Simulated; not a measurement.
# Fe2Si2La, r2SCAN: a self-consistent calculation at fixed positions

Program: an electronic-structure code (development build), plane waves with its own PAW datasets. The cell is a known structure type with other elements put in, at an estimated volume. It was generated, and needn't be a real material.

## Input

Lengths are in Å, energies in eV and positions fractional. Keys for the starting density, mixing and convergence are left out.

```yaml
crystal:
  lattice:
    - [0.0, 4.118791, 0.0]
    - [4.118791, 0.0, 0.0]
    - [2.059395, 2.059395, -4.758405]
  atoms:
    - { symbol: Fe, position: [0.75, 0.25, 0.5] }
    - { symbol: Fe, position: [0.25, 0.75, 0.5] }
    - { symbol: Si, position: [0.375, 0.375, 0.25] }
    - { symbol: Si, position: [0.625, 0.625, 0.75] }
    - { symbol: La, position: [0.0, 0.0, 0.0] }
kpoints:
  mp_grid: { grid: [5, 5, 4], shift: [0.0, 0.0, 0.0] }
magnetization:
  spin_polarized: false
scf:
  occupations: { method: gaussian, width: 0.0819 }
  lower_state_search: "off"
hamiltonian:
  pseudopotentials: { kind: paw }
  xc: r2scan
basis:
  ecutwfc: 500
```

## Result

- Free energy: -16516.1328 eV per cell, -3303.2266 eV per atom (its zero depends on the PAW datasets)
- Energy extrapolated to zero smearing: -16516.1250 eV per cell
- Valence electrons: 51
- k-points at the start of the run: 33
- Spin: not polarised

Electrons near each atom are the smooth valence density's integral over a sphere (radii in Å: Fe 1.40, Si 1.40, La 1.40). The spheres may overlap, only waves up to 11 Å⁻¹ are summed, and the values aren't ionic charges.

| Atom | Electrons |
|---|---|
| Fe 1 | 15.95 |
| Fe 2 | 15.95 |
| Si 3 | 3.78 |
| Si 4 | 3.78 |
| La 5 | 8.31 |

Long-wave Fourier components of the smooth valence density, as its integral over the cell times exp(-iG·r), in electrons:

| h k l | d, Å | Re | Im |
|---|---|---|---|
| 0 0 1 | 4.758 | -20.8 | 0.00 |
| 0 1 0 | 3.780 | 3.04 | 0.00 |
| 0 1 1 | 3.780 | 3.04 | 0.00 |
| 1 0 0 | 3.780 | 3.04 | 0.00 |
| 1 0 1 | 3.780 | 3.04 | 0.00 |
| 1 1 1 | 2.912 | -16.8 | 0.00 |
| 1 -1 0 | 2.912 | -16.8 | 0.00 |
| 0 1 -1 | 2.513 | 3.59 | 0.00 |
| 1 0 -1 | 2.513 | 3.59 | 0.00 |
| 0 1 2 | 2.513 | 3.59 | 0.00 |
| 1 0 2 | 2.513 | 3.59 | 0.00 |
| 1 1 0 | 2.484 | 22.9 | 0.00 |
| 1 1 2 | 2.484 | 22.9 | 0.00 |
| 1 -1 1 | 2.484 | 22.9 | 0.00 |

This state isn't known to be the ground state.
